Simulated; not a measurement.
# PbCs2Cl6, PBE: a self-consistent calculation at fixed positions

Program: an electronic-structure code (development build), plane waves with its own PAW datasets. The cell is strained, with displaced atoms. It was generated, and needn't be a real material.

## Input

Lengths are in Å, energies in eV and positions fractional. Keys for the starting density, mixing and convergence are left out.

```yaml
crystal:
  lattice:
    - [0.046195, 5.198737, 5.21589]
    - [5.148222, 0.057665, 5.20442]
    - [5.166209, 5.205255, 0.039677]
  atoms:
    - { symbol: Pb, position: [0.006581, 0.960271, 0.009215] }
    - { symbol: Cs, position: [0.192208, 0.296447, 0.270101] }
    - { symbol: Cs, position: [0.766413, 0.711149, 0.730271] }
    - { symbol: Cl, position: [0.75029, 0.213076, 0.234403] }
    - { symbol: Cl, position: [0.259692, 0.768741, 0.233649] }
    - { symbol: Cl, position: [0.215057, 0.720947, 0.824726] }
    - { symbol: Cl, position: [0.754178, 0.280006, 0.756257] }
    - { symbol: Cl, position: [0.242913, 0.223191, 0.764529] }
    - { symbol: Cl, position: [0.759552, 0.785712, 0.257287] }
kpoints:
  mp_grid: { grid: [3, 3, 3], shift: [0.5, 0.0, 0.0] }
magnetization:
  spin_polarized: false
scf:
  occupations: { method: fermi_dirac, width: 0.0567 }
  lower_state_search: "off"
hamiltonian:
  pseudopotentials: { kind: paw }
  xc: pbe
basis:
  ecutwfc: 420
```

## Result

- Free energy: -29734.6157 eV per cell, -3303.8462 eV per atom (its zero depends on the PAW datasets)
- Energy extrapolated to zero smearing: -29734.6157 eV per cell
- Valence electrons: 74
- k-points at the start of the run: 14
- Spin: not polarised

Electrons near each atom are the smooth valence density's integral over a sphere (radii in Å: Pb 1.40, Cs 1.40, Cl 1.28). The spheres may overlap, only waves up to 11 Å⁻¹ are summed, and the values aren't ionic charges.

| Atom | Electrons |
|---|---|
| Pb 1 | 12.39 |
| Cs 2 | 6.70 |
| Cs 3 | 6.71 |
| Cl 4 | 6.24 |
| Cl 5 | 6.23 |
| Cl 6 | 6.38 |
| Cl 7 | 6.22 |
| Cl 8 | 6.20 |
| Cl 9 | 6.38 |

Long-wave Fourier components of the smooth valence density, as the integral over the cell of the density times exp(-iG·r), in electrons:

| h k l | d, Å | Re | Im |
|---|---|---|---|
| 1 1 1 | 6.020 | 19.4 | 1.59 |
| 0 0 1 | 5.959 | 14.1 | -1.27 |
| 1 0 0 | 5.948 | 16.1 | 0.12 |
| 0 1 0 | 5.931 | 9.79 | 2.74 |
| 1 1 0 | 5.190 | 9.50 | 2.61 |
| 1 0 1 | 5.173 | 9.85 | -4.17 |
| 0 1 1 | 5.134 | 11.1 | -0.30 |
| 2 1 1 | 3.682 | 8.25 | 7.83 |
| 1 1 2 | 3.667 | 8.76 | 1.78 |
| 1 2 1 | 3.660 | 7.87 | -0.54 |
| 0 1 -1 | 3.646 | 7.02 | 7.01 |
| 1 0 -1 | 3.640 | 8.63 | -2.39 |
| 1 -1 0 | 3.621 | 6.67 | -1.37 |
| 2 2 1 | 3.142 | 4.08 | 3.04 |

This state isn't known to be the ground state.
